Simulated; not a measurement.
# CsO2Cu3, PBE: a self-consistent calculation at fixed positions

Program: an electronic-structure code (development build), plane waves with its own PAW datasets. The cell matches entry 1534985 of the Crystallography Open Database, at 1.044 times its volume per atom.

## Input

Lengths are in Å, energies in eV and positions fractional. Keys for the starting density, mixing and convergence are left out.

```yaml
crystal:
  lattice:
    - [5.32638359, 0.0, 0.0]
    - [-2.6631918, 4.61278008, 0.0]
    - [0.0, 0.0, 5.52117705]
  atoms:
    - { symbol: Cs, position: [0.0, 0.0, 0.5] }
    - { symbol: O, position: [0.3333, 0.6667, 0.19] }
    - { symbol: O, position: [0.6667, 0.3333, 0.81] }
    - { symbol: Cu, position: [0.5, 0.5, 0.0] }
    - { symbol: Cu, position: [0.5, 0.0, 0.0] }
    - { symbol: Cu, position: [0.0, 0.5, 0.0] }
kpoints:
  mp_grid: { grid: [4, 4, 3], shift: [0.0, 0.0, 0.0] }
magnetization:
  spin_polarized: false
scf:
  occupations: { method: fermi_dirac }
  lower_state_search: "off"
hamiltonian:
  pseudopotentials: { kind: paw }
  xc: pbe
basis:
  ecutwfc: 420
```

## Result

- Free energy: -26680.6101 eV per cell, -4446.7684 eV per atom (its zero depends on the PAW datasets)
- Energy extrapolated to zero smearing: -26680.6100 eV per cell
- Valence electrons: 78
- k-points at the start of the run: 17
- Spin: not polarised

Electrons near each atom are the smooth valence density's integral over a sphere (radii in Å: Cs 1.40, O 0.95, Cu 1.40). The spheres may overlap, only waves up to 11 Å⁻¹ are summed, and the values aren't ionic charges.

| Atom | Electrons |
|---|---|
| Cs 1 | 6.71 |
| O 2 | 5.65 |
| O 3 | 5.65 |
| Cu 4 | 19.04 |
| Cu 5 | 19.04 |
| Cu 6 | 19.04 |

Long-wave Fourier components of the smooth valence density, as its integral over the cell times exp(-iG·r), in electrons:

| h k l | d, Å | Re | Im |
|---|---|---|---|
| 0 0 1 | 5.521 | 49.9 | 0.00 |
| 1 -1 0 | 4.613 | -16.7 | 0.00 |
| 0 1 0 | 4.613 | -16.7 | 0.00 |
| 1 0 0 | 4.613 | -16.7 | 0.00 |
| 1 -1 1 | 3.540 | -13.4 | 0.00 |
| 1 -1 -1 | 3.540 | -29.1 | 0.00 |
| 0 1 1 | 3.540 | -13.4 | 0.00 |
| 0 1 -1 | 3.540 | -29.1 | 0.00 |
| 1 0 1 | 3.540 | -29.1 | 0.00 |
| 1 0 -1 | 3.540 | -13.4 | 0.00 |
| 0 0 2 | 2.761 | 38.2 | 0.00 |
| 1 -2 0 | 2.663 | -3.35 | 0.00 |
| 2 -1 0 | 2.663 | -3.35 | 0.00 |
| 1 1 0 | 2.663 | -3.35 | 0.00 |

This state isn't known to be the ground state.
